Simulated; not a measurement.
# TiS2Li, HSE06: a self-consistent calculation at fixed positions

Program: an electronic-structure code (development build), plane waves with its own PAW datasets. The cell is strained, with displaced atoms. It was generated, and needn't be a real material.

## Input

Lengths are in Å, energies in eV and positions fractional. Keys for the starting density, mixing and convergence are left out.

```yaml
crystal:
  lattice:
    - [1.774556, 3.026677, -0.003817]
    - [-1.766104, 3.021797, -0.001624]
    - [-0.003923, -0.00562, 6.285017]
  atoms:
    - { symbol: Ti, position: [0.013198, 0.960209, 0.995187], spin: 1.0 }
    - { symbol: S, position: [0.288931, 0.380475, 0.225322] }
    - { symbol: S, position: [0.609106, 0.689171, 0.764328] }
    - { symbol: Li, position: [0.010766, 0.982773, 0.507829] }
kpoints:
  mp_grid: { grid: [6, 6, 3], shift: [0, 0, 0] }
magnetization:
  spin_polarized: true
scf:
  occupations: { method: fermi_dirac, width: 0.1052 }
hamiltonian:
  pseudopotentials: { kind: paw }
  xc: hse06
basis:
  ecutwfc: 420
```

## Result

- Free energy: -4514.9353 eV per cell, -1128.7338 eV per atom (its zero depends on the PAW datasets)
- Energy extrapolated to zero smearing: -4514.9349 eV per cell
- Valence electrons: 27
- k-points at the start of the run: 56
- Spin: collinear
- Total spin moment of the cell: about 1.0 μB

Electrons near each atom are the smooth valence density's integral over a sphere (radii in Å: Ti 1.40, S 1.32, Li 1.40). The spheres may overlap, only waves up to 11 Å⁻¹ are summed, and the values aren't ionic charges. The spin moments are the program's own, from other spheres that don't overlap.

| Atom | Electrons | Spin moment, μB |
|---|---|---|
| Ti 1 | 10.97 | 0.73 |
| S 2 | 5.49 | -0.01 |
| S 3 | 5.50 | -0.01 |
| Li 4 | 2.69 | 0.00 |

Long-wave Fourier components of the smooth valence density, as its integral over the cell times exp(-iG·r), in electrons:

| h k l | d, Å | Re | Im |
|---|---|---|---|
| 0 0 1 | 6.285 | 9.08 | 0.48 |
| 0 0 2 | 3.143 | 3.65 | -0.12 |
| 1 0 0 | 3.059 | 6.38 | -1.72 |
| 0 1 0 | 3.052 | 5.93 | 2.77 |
| 1 1 0 | 3.024 | 6.92 | 1.07 |
| 1 0 -1 | 2.753 | 8.30 | 0.27 |
| 1 0 1 | 2.749 | 1.16 | -1.61 |
| 0 1 1 | 2.745 | 0.79 | 2.56 |
| 0 1 -1 | 2.745 | 8.11 | 0.34 |
| 1 1 -1 | 2.727 | 0.61 | 0.47 |
| 1 1 1 | 2.723 | 8.58 | 1.85 |
| 1 0 -2 | 2.194 | 8.53 | -0.25 |
| 1 0 2 | 2.190 | 7.46 | -0.16 |
| 0 1 2 | 2.189 | 7.35 | 1.56 |

This state isn't known to be the ground state. A hybrid can settle in a wrong state on a partly filled d or f shell, so these values are doubtful.
